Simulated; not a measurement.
# LiCl2, r2SCAN: a self-consistent calculation at fixed positions

Program: an electronic-structure code (development build), plane waves with its own PAW datasets. The system is an isolated atom, molecule or cluster in a periodic box.

## Input

Lengths are in Å, energies in eV and positions fractional. Keys for the starting density, mixing and convergence are left out.

```yaml
crystal:
  lattice:
    - [12.104726, 0.0, 0.0]
    - [0.0, 15.354898, 0.0]
    - [0.0, 0.0, 13.969309]
  atoms:
    - { symbol: Li, position: [0.503780637, 0.504139762, 0.50630953] }
    - { symbol: Cl, position: [0.484600316, 0.617975062, 0.41991726] }
    - { symbol: Cl, position: [0.515399684, 0.382024938, 0.58008274] }
kpoints:
  mp_grid: { grid: [1, 1, 1], shift: [0.0, 0.0, 0.0] }
magnetization:
  spin_polarized: false
scf:
  occupations: { method: gaussian, width: 0.1104 }
  lower_state_search: "off"
hamiltonian:
  pseudopotentials: { kind: paw }
  xc: r2scan
total_charge: -1
basis:
  ecutwfc: 500
```

## Result

- Free energy: -2380.0219 eV per cell, -793.3406 eV per atom (its zero depends on the PAW datasets)
- Energy extrapolated to zero smearing: -2380.0219 eV per cell
- Valence electrons: 18
- k-points at the start of the run: 1
- Spin: not polarised

Electrons near each atom are the smooth valence density's integral over a sphere (radii in Å: Li 1.40, Cl 1.28). The spheres may overlap, only waves up to 11 Å⁻¹ are summed, and the values aren't ionic charges.

| Atom | Electrons |
|---|---|
| Li 1 | 3.01 |
| Cl 2 | 6.23 |
| Cl 3 | 6.23 |

Long-wave Fourier components of the smooth valence density, as its integral over the cell times exp(-iG·r), in electrons:

| h k l | d, Å | Re | Im |
|---|---|---|---|
| 0 1 0 | 15.355 | -13.5 | 0.06 |
| 0 0 1 | 13.969 | -15.5 | 0.10 |
| 1 0 0 | 12.105 | -17.1 | 0.06 |
| 0 1 1 | 10.333 | 16.4 | -0.16 |
| 0 1 -1 | 10.333 | 7.04 | 0.03 |
| 1 1 0 | 9.506 | 13.8 | -0.12 |
| 1 -1 0 | 9.506 | 11.9 | 0.01 |
| 1 0 1 | 9.148 | 14.1 | -0.15 |
| 1 0 -1 | 9.148 | 15.4 | 0.04 |
| 1 1 1 | 7.859 | -15.9 | 0.21 |
| 1 1 -1 | 7.859 | -7.99 | 0.02 |
| 1 -1 1 | 7.859 | -5.48 | 0.08 |
| 1 -1 -1 | 7.859 | -15.3 | -0.10 |
| 0 2 0 | 7.677 | 3.55 | -0.11 |

This state isn't known to be the ground state.
